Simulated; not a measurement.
# O8Nb2In2, r2SCAN with spin-orbit coupling: a self-consistent calculation at fixed positions

Program: an electronic-structure code (development build), plane waves with its own PAW datasets. The cell is a known structure type with other elements put in, at an estimated volume. It was generated, and needn't be a real material.

## Input

Lengths are in Å, energies in eV and positions fractional. Keys for the starting density, mixing and convergence are left out.

```yaml
crystal:
  lattice:
    - [4.758534, 0.0, 0.0]
    - [0.0, 5.689385, 0.0]
    - [-0.126356, 0.0, 5.079004]
  atoms:
    - { symbol: O, position: [0.23977, 0.11908, 0.59863] }
    - { symbol: O, position: [0.76023, 0.11908, 0.90137] }
    - { symbol: O, position: [0.76023, 0.88092, 0.40137] }
    - { symbol: O, position: [0.23977, 0.88092, 0.09863] }
    - { symbol: O, position: [0.28482, 0.39701, 0.06319] }
    - { symbol: O, position: [0.71518, 0.39701, 0.43681] }
    - { symbol: O, position: [0.71518, 0.60299, 0.93681] }
    - { symbol: O, position: [0.28482, 0.60299, 0.56319] }
    - { symbol: Nb, position: [0.5, 0.67397, 0.25] }
    - { symbol: Nb, position: [0.5, 0.32603, 0.75] }
    - { symbol: In, position: [0.0, 0.17845, 0.25] }
    - { symbol: In, position: [0.0, 0.82155, 0.75] }
kpoints:
  mp_grid: { grid: [4, 3, 4], shift: [0.5, 0.0, 0.5] }
magnetization:
  noncollinear: true
  spin_orbit: true
scf:
  occupations: { method: fermi_dirac, width: 0.0763 }
hamiltonian:
  pseudopotentials: { kind: paw_fr }
  xc: r2scan
basis:
  ecutwfc: 500
```

## Result

- Free energy: -24878.3112 eV per cell, -2073.1926 eV per atom (its zero depends on the PAW datasets)
- Energy extrapolated to zero smearing: -24878.3112 eV per cell
- Valence electrons: 100
- k-points at the start of the run: 16
- Spin: spinor wavefunctions, with every site's spin moment under 0.01 μB

Electrons near each atom are the smooth valence density's integral over a sphere (radii in Å: O 0.95, Nb 1.40, In 1.40). The spheres may overlap, only waves up to 11 Å⁻¹ are summed, and the values aren't ionic charges.

| Atom | Electrons |
|---|---|
| O 1 | 5.84 |
| O 2 | 5.84 |
| O 3 | 5.84 |
| O 4 | 5.84 |
| O 5 | 5.85 |
| O 6 | 5.85 |
| O 7 | 5.85 |
| O 8 | 5.85 |
| Nb 9 | 12.29 |
| Nb 10 | 12.29 |
| In 11 | 11.72 |
| In 12 | 11.72 |

Long-wave Fourier components of the smooth valence density, as its integral over the cell times exp(-iG·r), in electrons:

| h k l | d, Å | Re | Im |
|---|---|---|---|
| 0 1 0 | 5.689 | -1.63 | 0.00 |
| 1 0 0 | 4.757 | -2.28 | 0.00 |
| 0 1 1 | 3.789 | 1.84 | 0.00 |
| 0 1 -1 | 3.789 | -1.84 | 0.00 |
| 1 1 0 | 3.650 | 19.1 | 0.00 |
| 1 -1 0 | 3.650 | 19.1 | 0.00 |
| 1 1 -1 | 2.991 | 23.9 | 0.00 |
| 1 -1 -1 | 2.991 | -23.9 | 0.00 |
| 1 1 1 | 2.937 | -23.1 | 0.00 |
| 1 -1 1 | 2.937 | 23.1 | 0.00 |
| 0 2 0 | 2.845 | -10.1 | 0.00 |
| 0 0 2 | 2.539 | -7.32 | 0.00 |
| 0 2 1 | 2.482 | -3.62 | 0.00 |
| 0 2 -1 | 2.482 | 3.62 | 0.00 |

This state isn't known to be the ground state.
